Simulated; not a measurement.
# Al6Ni4Mg2, a composed functional: a self-consistent calculation at fixed positions

Program: an electronic-structure code (development build), plane waves with its own PAW datasets. The cell is a known structure type with other elements put in, at an estimated volume. It was generated, and needn't be a real material.

## Input

Lengths are in Å, energies in eV and positions fractional. Keys for the starting density, mixing and convergence are left out.

```yaml
crystal:
  lattice:
    - [4.783441, 3.683621, 0.0]
    - [4.783441, -3.683621, 0.0]
    - [0.0, 0.0, -4.831308]
  atoms:
    - { symbol: Al, position: [0.4758, 0.9178, 0.75] }
    - { symbol: Al, position: [0.5242, 0.0822, 0.25] }
    - { symbol: Al, position: [0.9178, 0.4758, 0.25] }
    - { symbol: Al, position: [0.0822, 0.5242, 0.75] }
    - { symbol: Ni, position: [0.2003, 0.2003, 0.0] }
    - { symbol: Ni, position: [0.7997, 0.7997, 0.5] }
    - { symbol: Ni, position: [0.7997, 0.7997, 0.0] }
    - { symbol: Ni, position: [0.2003, 0.2003, 0.5] }
    - { symbol: Al, position: [0.0601, 0.9399, 0.75] }
    - { symbol: Al, position: [0.9399, 0.0601, 0.25] }
    - { symbol: Mg, position: [0.6538, 0.3462, 0.75] }
    - { symbol: Mg, position: [0.3462, 0.6538, 0.25] }
kpoints:
  mp_grid: { grid: [3, 3, 4], shift: [0.5, 0.5, 0.0] }
magnetization:
  spin_polarized: false
scf:
  occupations: { method: fermi_dirac }
  lower_state_search: "off"
hamiltonian:
  pseudopotentials: { kind: paw }
  xc:
    exchange: { pbe: { weight: 1.0, kappa: 0.68, mu: 0.1899 } }
    correlation: lda
basis:
  ecutwfc: 420
```

## Result

- Free energy: -30564.3141 eV per cell, -2547.0262 eV per atom (its zero depends on the PAW datasets)
- Energy extrapolated to zero smearing: -30564.2468 eV per cell
- Valence electrons: 110
- k-points at the start of the run: 12
- Spin: not polarised

Electrons near each atom are the smooth valence density's integral over a sphere (radii in Å: Al 1.40, Ni 1.38, Mg 1.40). The spheres may overlap, only waves up to 11 Å⁻¹ are summed, and the values aren't ionic charges.

| Atom | Electrons |
|---|---|
| Al 1 | 2.66 |
| Al 2 | 2.66 |
| Al 3 | 2.66 |
| Al 4 | 2.66 |
| Ni 5 | 18.37 |
| Ni 6 | 18.37 |
| Ni 7 | 18.37 |
| Ni 8 | 18.37 |
| Al 9 | 2.82 |
| Al 10 | 2.82 |
| Mg 11 | 8.77 |
| Mg 12 | 8.77 |

Long-wave Fourier components of the smooth valence density, as its integral over the cell times exp(-iG·r), in electrons:

| h k l | d, Å | Re | Im |
|---|---|---|---|
| 0 1 0 | 5.837 | 13.7 | 0.00 |
| 1 0 0 | 5.837 | 13.7 | 0.00 |
| 1 1 0 | 4.783 | -37.2 | 0.00 |
| 0 1 1 | 3.722 | 10.5 | 0.00 |
| 0 1 -1 | 3.722 | -10.5 | 0.00 |
| 1 0 1 | 3.722 | -10.5 | 0.00 |
| 1 0 -1 | 3.722 | 10.5 | 0.00 |
| 1 -1 0 | 3.684 | 51.9 | 0.00 |
| 1 -1 1 | 2.929 | 13.1 | 0.00 |
| 1 -1 -1 | 2.929 | -13.1 | 0.00 |
| 2 1 0 | 2.927 | -50.3 | 0.00 |
| 1 2 0 | 2.927 | -50.3 | 0.00 |
| 0 2 0 | 2.918 | -46.6 | 0.00 |
| 2 0 0 | 2.918 | -46.6 | 0.00 |

This state isn't known to be the ground state.
